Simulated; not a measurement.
# Cl8Rb4Zn2, a composed functional: a self-consistent calculation at fixed positions

Program: an electronic-structure code (development build), plane waves with its own PAW datasets. The cell is a known structure type with other elements put in, at an estimated volume. It was generated, and needn't be a real material.

## Input

Lengths are in Å, energies in eV and positions fractional. Keys for the starting density, mixing and convergence are left out.

```yaml
crystal:
  lattice:
    - [0.0, 5.79704, 5.79704]
    - [5.79704, 0.0, 5.79704]
    - [5.79704, 5.79704, 0.0]
  atoms:
    - { symbol: Cl, position: [0.25286, 0.25286, 0.25286] }
    - { symbol: Cl, position: [0.25858, 0.74714, 0.74714] }
    - { symbol: Cl, position: [0.25286, 0.25286, 0.74142] }
    - { symbol: Cl, position: [0.74714, 0.25858, 0.74714] }
    - { symbol: Cl, position: [0.74142, 0.25286, 0.25286] }
    - { symbol: Cl, position: [0.74714, 0.74714, 0.74714] }
    - { symbol: Cl, position: [0.25286, 0.74142, 0.25286] }
    - { symbol: Cl, position: [0.74714, 0.74714, 0.25858] }
    - { symbol: Rb, position: [0.5, 0.5, 0.5] }
    - { symbol: Rb, position: [0.0, 0.5, 0.5] }
    - { symbol: Rb, position: [0.5, 0.5, 0.0] }
    - { symbol: Rb, position: [0.5, 0.0, 0.5] }
    - { symbol: Zn, position: [0.125, 0.125, 0.125] }
    - { symbol: Zn, position: [0.875, 0.875, 0.875] }
kpoints:
  mp_grid: { grid: [3, 3, 3], shift: [0.0, 0.0, 0.0] }
magnetization:
  spin_polarized: false
scf:
  occupations: { method: cold, width: 0.0143 }
  lower_state_search: "off"
hamiltonian:
  pseudopotentials: { kind: paw }
  xc: { exchange: { b88: 0.37, rpw86: 0.63 }, correlation: pbesol }
basis:
  ecutwfc: 420
```

## Result

- Free energy: -28667.8332 eV per cell, -2047.7024 eV per atom (its zero depends on the PAW datasets)
- Energy extrapolated to zero smearing: -28667.8332 eV per cell
- Valence electrons: 116
- k-points at the start of the run: 4
- Spin: not polarised

Electrons near each atom are the smooth valence density's integral over a sphere (radii in Å: Cl 1.28, Rb 1.40, Zn 1.40). The spheres may overlap, only waves up to 11 Å⁻¹ are summed, and the values aren't ionic charges.

| Atom | Electrons |
|---|---|
| Cl 1 | 6.24 |
| Cl 2 | 6.24 |
| Cl 3 | 6.24 |
| Cl 4 | 6.24 |
| Cl 5 | 6.24 |
| Cl 6 | 6.24 |
| Cl 7 | 6.24 |
| Cl 8 | 6.24 |
| Rb 9 | 7.61 |
| Rb 10 | 7.61 |
| Rb 11 | 7.61 |
| Rb 12 | 7.61 |
| Zn 13 | 10.75 |
| Zn 14 | 10.75 |

Long-wave Fourier components of the smooth valence density, as its integral over the cell times exp(-iG·r), in electrons:

| h k l | d, Å | Re | Im |
|---|---|---|---|
| 0 0 1 | 6.694 | -0.86 | 0.00 |
| 0 1 0 | 6.694 | -0.86 | 0.00 |
| 1 0 0 | 6.694 | -0.86 | 0.00 |
| 1 1 1 | 6.694 | 0.86 | 0.00 |
| 0 1 -1 | 4.099 | 18.8 | 0.00 |
| 1 0 -1 | 4.099 | 18.8 | 0.00 |
| 1 1 2 | 4.099 | -18.8 | 0.00 |
| 1 2 1 | 4.099 | -18.8 | 0.00 |
| 1 -1 0 | 4.099 | 18.8 | 0.00 |
| 2 1 1 | 4.099 | -18.8 | 0.00 |
| 0 1 2 | 3.496 | -22.4 | 0.00 |
| 0 2 1 | 3.496 | -22.4 | 0.00 |
| 1 0 2 | 3.496 | -22.4 | 0.00 |
| 1 1 -1 | 3.496 | 22.4 | 0.00 |

This state isn't known to be the ground state.
